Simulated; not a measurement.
# Sn4As4Ca2, r2SCAN: a self-consistent calculation at fixed positions

Program: an electronic-structure code (development build), plane waves with its own PAW datasets. The cell is a known structure type with other elements put in, at an estimated volume. It was generated, and needn't be a real material.

## Input

Lengths are in Å, energies in eV and positions fractional. Keys for the starting density, mixing and convergence are left out.

```yaml
crystal:
  lattice:
    - [4.213736, 0.0, 0.0]
    - [-2.106868, 3.649206, 0.0]
    - [0.0, 0.0, 18.006046]
  atoms:
    - { symbol: Sn, position: [0.33333, 0.66667, 0.17198] }
    - { symbol: Sn, position: [0.66667, 0.33333, 0.67198] }
    - { symbol: Sn, position: [0.33333, 0.66667, 0.32802] }
    - { symbol: Sn, position: [0.66667, 0.33333, 0.82802] }
    - { symbol: As, position: [0.33333, 0.66667, 0.60362] }
    - { symbol: As, position: [0.66667, 0.33333, 0.10362] }
    - { symbol: As, position: [0.33333, 0.66667, 0.89638] }
    - { symbol: As, position: [0.66667, 0.33333, 0.39638] }
    - { symbol: Ca, position: [0.0, 0.0, 0.0] }
    - { symbol: Ca, position: [0.0, 0.0, 0.5] }
kpoints:
  mp_grid: { grid: [5, 5, 1], shift: [0.0, 0.0, 0.5] }
magnetization:
  spin_polarized: false
scf:
  occupations: { method: gaussian, width: 0.0371 }
  lower_state_search: "off"
hamiltonian:
  pseudopotentials: { kind: paw }
  xc: r2scan
basis:
  ecutwfc: 500
```

## Result

- Free energy: -47259.8346 eV per cell, -4725.9835 eV per atom (its zero depends on the PAW datasets)
- Energy extrapolated to zero smearing: -47259.8246 eV per cell
- Valence electrons: 136
- k-points at the start of the run: 5
- Spin: not polarised

Electrons near each atom are the smooth valence density's integral over a sphere (radii in Å: Sn 1.40, As 1.40, Ca 1.40). The spheres may overlap, only waves up to 11 Å⁻¹ are summed, and the values aren't ionic charges.

| Atom | Electrons |
|---|---|
| Sn 1 | 12.26 |
| Sn 2 | 12.26 |
| Sn 3 | 12.26 |
| Sn 4 | 12.26 |
| As 5 | 14.16 |
| As 6 | 14.16 |
| As 7 | 14.16 |
| As 8 | 14.16 |
| Ca 9 | 8.41 |
| Ca 10 | 8.41 |

Long-wave Fourier components of the smooth valence density, as its integral over the cell times exp(-iG·r), in electrons:

| h k l | d, Å | Re | Im |
|---|---|---|---|
| 0 0 2 | 9.003 | 4.53 | 0.00 |
| 0 0 4 | 4.502 | -44.1 | 0.00 |
| 0 1 0 | 3.649 | -28.8 | 0.00 |
| 1 0 0 | 3.649 | -28.8 | 0.00 |
| 1 -1 0 | 3.649 | -28.8 | 0.00 |
| 0 1 1 | 3.576 | 4.92 | 0.00 |
| 0 1 -1 | 3.576 | -4.92 | 0.00 |
| 1 0 1 | 3.576 | -4.92 | 0.00 |
| 1 0 -1 | 3.576 | 4.92 | 0.00 |
| 1 -1 1 | 3.576 | 4.92 | 0.00 |
| 1 -1 -1 | 3.576 | -4.92 | 0.00 |
| 0 1 2 | 3.382 | 16.5 | 0.00 |
| 0 1 -2 | 3.382 | 16.5 | 0.00 |
| 1 0 2 | 3.382 | 16.5 | 0.00 |

This state isn't known to be the ground state.
